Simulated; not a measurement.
# CsO8AuSe2, a composed functional: a self-consistent calculation at fixed positions

Program: an electronic-structure code (development build), plane waves with its own PAW datasets. The cell is a known structure type with other elements put in, then strained and with its atoms displaced. It was generated, and needn't be a real material.

## Input

Lengths are in Å, energies in eV and positions fractional. Keys for the starting density, mixing and convergence are left out.

```yaml
crystal:
  lattice:
    - [-0.006152, 5.281148, 0.020002]
    - [5.498491, -2.646922, -0.013709]
    - [3.359744, -0.029206, -6.627168]
  atoms:
    - { symbol: Cs, position: [0.490265, 0.010722, 0.482343] }
    - { symbol: O, position: [0.683992, 0.367429, 0.06188] }
    - { symbol: O, position: [0.316776, 0.655367, 0.929867] }
    - { symbol: Au, position: [0.991187, 0.008884, 0.005433] }
    - { symbol: O, position: [0.371215, 0.223467, 0.794323] }
    - { symbol: O, position: [0.126404, 0.778747, 0.21211] }
    - { symbol: O, position: [0.639601, 0.765151, 0.216333] }
    - { symbol: O, position: [0.865305, 0.242138, 0.779784] }
    - { symbol: Se, position: [0.707964, 0.399497, 0.848884] }
    - { symbol: Se, position: [0.314526, 0.604626, 0.153886] }
    - { symbol: O, position: [0.84484, 0.702407, 0.658205] }
    - { symbol: O, position: [0.133813, 0.27832, 0.332459] }
kpoints:
  mp_grid: { grid: [4, 4, 3], shift: [0.5, 0.0, 0.0] }
magnetization:
  spin_polarized: false
scf:
  occupations: { method: fermi_dirac }
  lower_state_search: "off"
hamiltonian:
  pseudopotentials: { kind: paw }
  xc: { exchange: { rpbe: 0.29, b88: 0.71 }, correlation: lyp }
total_charge: 2
basis:
  ecutwfc: 420
```

## Result

- Free energy: -34363.4217 eV per cell, -2863.6185 eV per atom (its zero depends on the PAW datasets)
- Energy extrapolated to zero smearing: -34363.2682 eV per cell
- Valence electrons: 106
- k-points at the start of the run: 24
- Spin: not polarised

Electrons near each atom are the smooth valence density's integral over a sphere (radii in Å: Cs 1.40, O 0.95, Au 1.40, Se 1.40). The spheres may overlap, only waves up to 11 Å⁻¹ are summed, and the values aren't ionic charges.

| Atom | Electrons |
|---|---|
| Cs 1 | 6.61 |
| O 2 | 5.90 |
| O 3 | 5.78 |
| Au 4 | 17.91 |
| O 5 | 5.55 |
| O 6 | 5.51 |
| O 7 | 5.65 |
| O 8 | 5.62 |
| Se 9 | 18.11 |
| Se 10 | 17.33 |
| O 11 | 5.62 |
| O 12 | 5.55 |

Long-wave Fourier components of the smooth valence density, as its integral over the cell times exp(-iG·r), in electrons:

| h k l | d, Å | Re | Im |
|---|---|---|---|
| 0 0 1 | 6.625 | 35.6 | -1.40 |
| 0 1 1 | 5.231 | 14.5 | -2.33 |
| 0 1 0 | 4.900 | -6.52 | -0.69 |
| 1 0 0 | 4.652 | 3.40 | 1.98 |
| 1 -1 0 | 4.646 | 3.26 | -0.02 |
| 1 -1 -1 | 4.275 | -15.1 | 4.15 |
| 1 0 1 | 4.245 | -14.8 | 1.37 |
| 0 1 2 | 3.604 | 42.1 | -0.39 |
| 1 0 -1 | 3.481 | 25.9 | 0.47 |
| 1 -1 1 | 3.461 | 26.1 | -1.41 |
| 0 0 2 | 3.312 | -5.97 | 0.23 |
| 0 1 -1 | 3.291 | -22.8 | 1.12 |
| 1 -1 -2 | 3.033 | -2.10 | 3.22 |
| 1 -2 -1 | 3.012 | 42.6 | 1.31 |

This state isn't known to be the ground state.
